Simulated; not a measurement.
# Gd2Fe2Si4, a composed functional: a self-consistent calculation at fixed positions

Program: an electronic-structure code (development build), plane waves with its own PAW datasets. The cell is a known structure type with other elements put in, at an estimated volume. It was generated, and needn't be a real material.

## Input

Lengths are in Å, energies in eV and positions fractional. Keys for the starting density, mixing and convergence are left out.

```yaml
crystal:
  lattice:
    - [4.108996, 0.0, 0.0]
    - [2.054498, -8.532452, 0.0]
    - [0.0, 0.0, -4.021869]
  atoms:
    - { symbol: Gd, position: [0.1044, 0.7912, 0.75] }
    - { symbol: Gd, position: [0.8956, 0.2088, 0.25] }
    - { symbol: Fe, position: [0.7509, 0.4982, 0.75] }
    - { symbol: Fe, position: [0.2491, 0.5018, 0.25] }
    - { symbol: Si, position: [0.4646, 0.0708, 0.75] }
    - { symbol: Si, position: [0.5354, 0.9292, 0.25] }
    - { symbol: Si, position: [0.3195, 0.361, 0.75] }
    - { symbol: Si, position: [0.6805, 0.639, 0.25] }
kpoints:
  mp_grid: { grid: [5, 2, 5], shift: [0.5, 0.0, 0.5] }
magnetization:
  spin_polarized: false
scf:
  occupations: { method: fermi_dirac }
  lower_state_search: standard
hamiltonian:
  pseudopotentials: { kind: paw }
  xc: { exchange: r2scan, correlation: pbe }
basis:
  ecutwfc: 500
```

## Result

- Free energy: -30205.1519 eV per cell, -3775.6440 eV per atom (its zero depends on the PAW datasets)
- Energy extrapolated to zero smearing: -30204.9664 eV per cell
- Valence electrons: 84
- k-points at the start of the run: 26 (the crystal's symmetry wasn't imposed)
- Spin: not polarised

Electrons near each atom are the smooth valence density's integral over a sphere (radii in Å: Gd 1.40, Fe 1.40, Si 1.40). The spheres may overlap, only waves up to 11 Å⁻¹ are summed, and the values aren't ionic charges.

| Atom | Electrons |
|---|---|
| Gd 1 | 15.84 |
| Gd 2 | 15.84 |
| Fe 3 | 15.93 |
| Fe 4 | 15.93 |
| Si 5 | 3.58 |
| Si 6 | 3.58 |
| Si 7 | 3.72 |
| Si 8 | 3.72 |

Long-wave Fourier components of the smooth valence density, as its integral over the cell times exp(-iG·r), in electrons:

| h k l | d, Å | Re | Im |
|---|---|---|---|
| 0 1 0 | 8.533 | -20.4 | 0.00 |
| 0 2 0 | 4.266 | 5.74 | 0.00 |
| 1 0 0 | 3.995 | 15.1 | 0.00 |
| 1 1 0 | 3.995 | 15.1 | 0.00 |
| 0 1 1 | 3.638 | -19.1 | 0.00 |
| 0 1 -1 | 3.638 | 19.1 | 0.00 |
| 1 2 0 | 3.331 | -8.69 | 0.00 |
| 1 -1 0 | 3.331 | -8.69 | 0.00 |
| 0 2 1 | 2.926 | -11.0 | 0.00 |
| 0 2 -1 | 2.926 | 11.0 | 0.00 |
| 0 3 0 | 2.844 | -34.1 | 0.00 |
| 1 0 1 | 2.834 | -7.95 | 0.00 |
| 1 0 -1 | 2.834 | 7.95 | 0.00 |
| 1 1 1 | 2.834 | 7.96 | 0.00 |

This state isn't known to be the ground state.
